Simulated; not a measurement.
# K4H4, PBE: a self-consistent calculation at fixed positions

Program: an electronic-structure code (development build), plane waves with its own PAW datasets. The cell is strained, with displaced atoms. It was generated, and needn't be a real material.

## Input

Lengths are in Å, energies in eV and positions fractional. Keys for the starting density, mixing and convergence are left out.

```yaml
crystal:
  lattice:
    - [-5.777576, -0.021063, -0.010991]
    - [0.010991, -0.020415, 5.773048]
    - [2.915347, 5.766967, 2.871605]
  atoms:
    - { symbol: K, position: [0.994033, 0.002837, 0.026936] }
    - { symbol: K, position: [0.49453, 0.515023, 0.967682] }
    - { symbol: K, position: [0.664757, 0.667965, 0.513851] }
    - { symbol: K, position: [0.259624, 0.246412, 0.530277] }
    - { symbol: H, position: [0.710932, 0.273016, 0.43472] }
    - { symbol: H, position: [0.311371, 0.760548, 0.52673] }
    - { symbol: H, position: [0.043896, 0.476115, 0.045061] }
    - { symbol: H, position: [0.407422, 0.009008, 0.958757] }
kpoints:
  mp_grid: { grid: [4, 4, 3], shift: [0.0, 0.5, 0.0] }
magnetization:
  spin_polarized: false
scf:
  occupations: { method: cold, width: 0.0538 }
  lower_state_search: "off"
hamiltonian:
  pseudopotentials: { kind: paw }
  xc: pbe
basis:
  ecutwfc: 420
```

## Result

- Free energy: -6215.3630 eV per cell, -776.9204 eV per atom (its zero depends on the PAW datasets)
- Energy extrapolated to zero smearing: -6215.3630 eV per cell
- Valence electrons: 40
- k-points at the start of the run: 24
- Spin: not polarised

Electrons near each atom are the smooth valence density's integral over a sphere (radii in Å: K 1.40, H 0.66). The spheres may overlap, only waves up to 11 Å⁻¹ are summed, and the values aren't ionic charges.

| Atom | Electrons |
|---|---|
| K 1 | 7.82 |
| K 2 | 7.84 |
| K 3 | 7.87 |
| K 4 | 7.84 |
| H 5 | 0.60 |
| H 6 | 0.64 |
| H 7 | 0.59 |
| H 8 | 0.61 |

Long-wave Fourier components of the smooth valence density, as its integral over the cell times exp(-iG·r), in electrons:

| h k l | d, Å | Re | Im |
|---|---|---|---|
| 0 0 1 | 5.766 | -0.08 | 1.95 |
| 1 0 -1 | 5.181 | 3.21 | 3.52 |
| 0 1 0 | 5.177 | -3.37 | -0.62 |
| 1 0 0 | 5.150 | -4.57 | -1.87 |
| 0 1 1 | 5.148 | 3.37 | -1.13 |
| 1 -1 -1 | 4.091 | 0.00 | -0.84 |
| 1 1 0 | 4.076 | 3.20 | -6.22 |
| 1 1 -1 | 3.344 | 15.0 | 5.60 |
| 1 -1 -2 | 3.337 | 17.5 | 3.39 |
| 1 -1 0 | 3.337 | 18.7 | 0.42 |
| 1 1 1 | 3.312 | 16.3 | 3.03 |
| 1 0 -2 | 3.211 | -1.45 | 2.96 |
| 0 1 -1 | 3.210 | 2.73 | 2.41 |
| 1 0 1 | 3.190 | 4.90 | -2.61 |

This state isn't known to be the ground state.
